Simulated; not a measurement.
# RbAg2Sn2, a composed functional: a self-consistent calculation at fixed positions

Program: an electronic-structure code (development build), plane waves with its own PAW datasets. The cell is a known structure type with other elements put in, at an estimated volume, with no exact symmetry. It was generated, and needn't be a real material.

## Input

Lengths are in Å, energies in eV and positions fractional. Keys for the starting density, mixing and convergence are left out.

```yaml
crystal:
  lattice:
    - [0.0168331, 4.96675073, -0.01855651]
    - [5.0313277, 0.0168331, -0.00081799]
    - [2.52504561, 2.5136862, -5.91408625]
  atoms:
    - { symbol: Rb, position: [0.002755, 0.992638, 0.014687] }
    - { symbol: Ag, position: [0.75223, 0.233465, 0.515195] }
    - { symbol: Ag, position: [0.260673, 0.738508, 0.509951] }
    - { symbol: Sn, position: [0.374191, 0.381783, 0.249771] }
    - { symbol: Sn, position: [0.632343, 0.627199, 0.746835] }
kpoints:
  mp_grid: { grid: [4, 4, 3], shift: [0.0, 0.5, 0.5] }
magnetization:
  spin_polarized: false
scf:
  occupations: { method: fermi_dirac }
  lower_state_search: "off"
hamiltonian:
  pseudopotentials: { kind: paw }
  xc:
    exchange: { pbe: { weight: 1.0, kappa: 1.209, mu: 0.1148 } }
    correlation: pbesol
basis:
  ecutwfc: 420
```

## Result

- Free energy: -30133.5112 eV per cell, -6026.7022 eV per atom (its zero depends on the PAW datasets)
- Energy extrapolated to zero smearing: -30133.4659 eV per cell
- Valence electrons: 75
- k-points at the start of the run: 24
- Spin: not polarised

Electrons near each atom are the smooth valence density's integral over a sphere (radii in Å: Rb 1.40, Ag 1.40, Sn 1.40). The spheres may overlap, only waves up to 11 Å⁻¹ are summed, and the values aren't ionic charges.

| Atom | Electrons |
|---|---|
| Rb 1 | 7.47 |
| Ag 2 | 17.98 |
| Ag 3 | 17.98 |
| Sn 4 | 12.17 |
| Sn 5 | 12.21 |

Long-wave Fourier components of the smooth valence density, as its integral over the cell times exp(-iG·r), in electrons:

| h k l | d, Å | Re | Im |
|---|---|---|---|
| 0 0 1 | 5.904 | -26.9 | 2.03 |
| 0 1 1 | 4.629 | -8.70 | -0.03 |
| 0 1 0 | 4.628 | -8.81 | 0.77 |
| 1 0 1 | 4.590 | -9.03 | -0.56 |
| 1 0 0 | 4.566 | -9.47 | 0.24 |
| 1 1 1 | 3.546 | -4.56 | -0.14 |
| 1 -1 0 | 3.523 | -4.37 | 3.42 |
| 0 1 2 | 3.101 | 16.0 | -0.66 |
| 0 1 -1 | 3.100 | 15.2 | 0.00 |
| 1 0 2 | 3.096 | 16.1 | -0.89 |
| 1 0 -1 | 3.074 | 17.4 | 0.00 |
| 1 1 2 | 3.048 | 29.4 | -3.46 |
| 1 1 0 | 3.033 | 29.4 | 1.33 |
| 1 -1 1 | 3.032 | 29.5 | -5.89 |

This state isn't known to be the ground state.
